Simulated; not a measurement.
# N8Si6, PBE: a self-consistent calculation at fixed positions

Program: an electronic-structure code (development build), plane waves with its own PAW datasets. The cell is a crystal's, with a point defect. It was generated, and needn't be a real material.

## Input

Lengths are in Å, energies in eV and positions fractional. Keys for the starting density, mixing and convergence are left out.

```yaml
crystal:
  lattice:
    - [-0.135393, 3.965782, 3.920642]
    - [3.942181, -0.203233, 3.988482]
    - [3.776595, 3.868036, -0.037647]
  atoms:
    - { symbol: "N", position: [0.640757, 0.630695, 0.621085] }
    - { symbol: Si, position: [0.146553, 0.604782, 0.630895] }
    - { symbol: Si, position: [0.558667, 0.668771, 0.157261] }
    - { symbol: Si, position: [0.65955, 0.080646, 0.599615] }
    - { symbol: Si, position: [0.024661, 0.976247, 0.004123] }
    - { symbol: Si, position: [0.253231, 0.252994, 0.230597] }
    - { symbol: Si, position: [0.373561, 0.427046, 0.350487] }
    - { symbol: "N", position: [0.384014, 0.83098, 0.899519] }
    - { symbol: "N", position: [0.369874, 0.372776, 0.866732] }
    - { symbol: "N", position: [0.866072, 0.396822, 0.885049] }
    - { symbol: "N", position: [0.880004, 0.351349, 0.395506] }
    - { symbol: "N", position: [0.876817, 0.872379, 0.837795] }
    - { symbol: "N", position: [0.387567, 0.849753, 0.422369] }
    - { symbol: "N", position: [0.877463, 0.880845, 0.366071] }
kpoints:
  mp_grid: { grid: [4, 4, 4], shift: [0.5, 0.5, 0.0] }
magnetization:
  spin_polarized: false
scf:
  occupations: { method: fermi_dirac }
  lower_state_search: "off"
hamiltonian:
  pseudopotentials: { kind: paw }
  xc: pbe
basis:
  ecutwfc: 420
```

## Result

- Free energy: -6869.7455 eV per cell, -490.6961 eV per atom (its zero depends on the PAW datasets)
- Energy extrapolated to zero smearing: -6869.6666 eV per cell
- Valence electrons: 64
- k-points at the start of the run: 32
- Spin: not polarised

Electrons near each atom are the smooth valence density's integral over a sphere (radii in Å: N 1.02, Si 1.40). The spheres may overlap, only waves up to 11 Å⁻¹ are summed, and the values aren't ionic charges.

| Atom | Electrons |
|---|---|
| N 1 | 4.39 |
| Si 2 | 5.27 |
| Si 3 | 5.45 |
| Si 4 | 4.98 |
| Si 5 | 5.32 |
| Si 6 | 5.49 |
| Si 7 | 5.44 |
| N 8 | 5.20 |
| N 9 | 5.09 |
| N 10 | 4.78 |
| N 11 | 4.91 |
| N 12 | 5.16 |
| N 13 | 5.08 |
| N 14 | 5.25 |

Long-wave Fourier components of the smooth valence density, as its integral over the cell times exp(-iG·r), in electrons:

| h k l | d, Å | Re | Im |
|---|---|---|---|
| 0 1 0 | 4.753 | -2.15 | 6.29 |
| 1 0 0 | 4.648 | -1.39 | 3.00 |
| 0 0 1 | 4.496 | -2.31 | 3.92 |
| 1 1 1 | 4.441 | -1.40 | 0.26 |
| 1 0 1 | 4.009 | -1.24 | -4.59 |
| 1 1 0 | 3.972 | 1.72 | -3.57 |
| 0 1 1 | 3.919 | -2.03 | -4.22 |
| 1 -1 0 | 2.914 | 2.11 | 3.23 |
| 0 1 -1 | 2.859 | 1.37 | 0.20 |
| 1 2 1 | 2.798 | 2.07 | 2.49 |
| 2 1 1 | 2.786 | 1.41 | -0.25 |
| 1 0 -1 | 2.781 | 1.40 | -1.49 |
| 1 1 2 | 2.702 | 1.08 | -4.15 |
| 1 -1 1 | 2.482 | 2.13 | 0.65 |

This state isn't known to be the ground state.
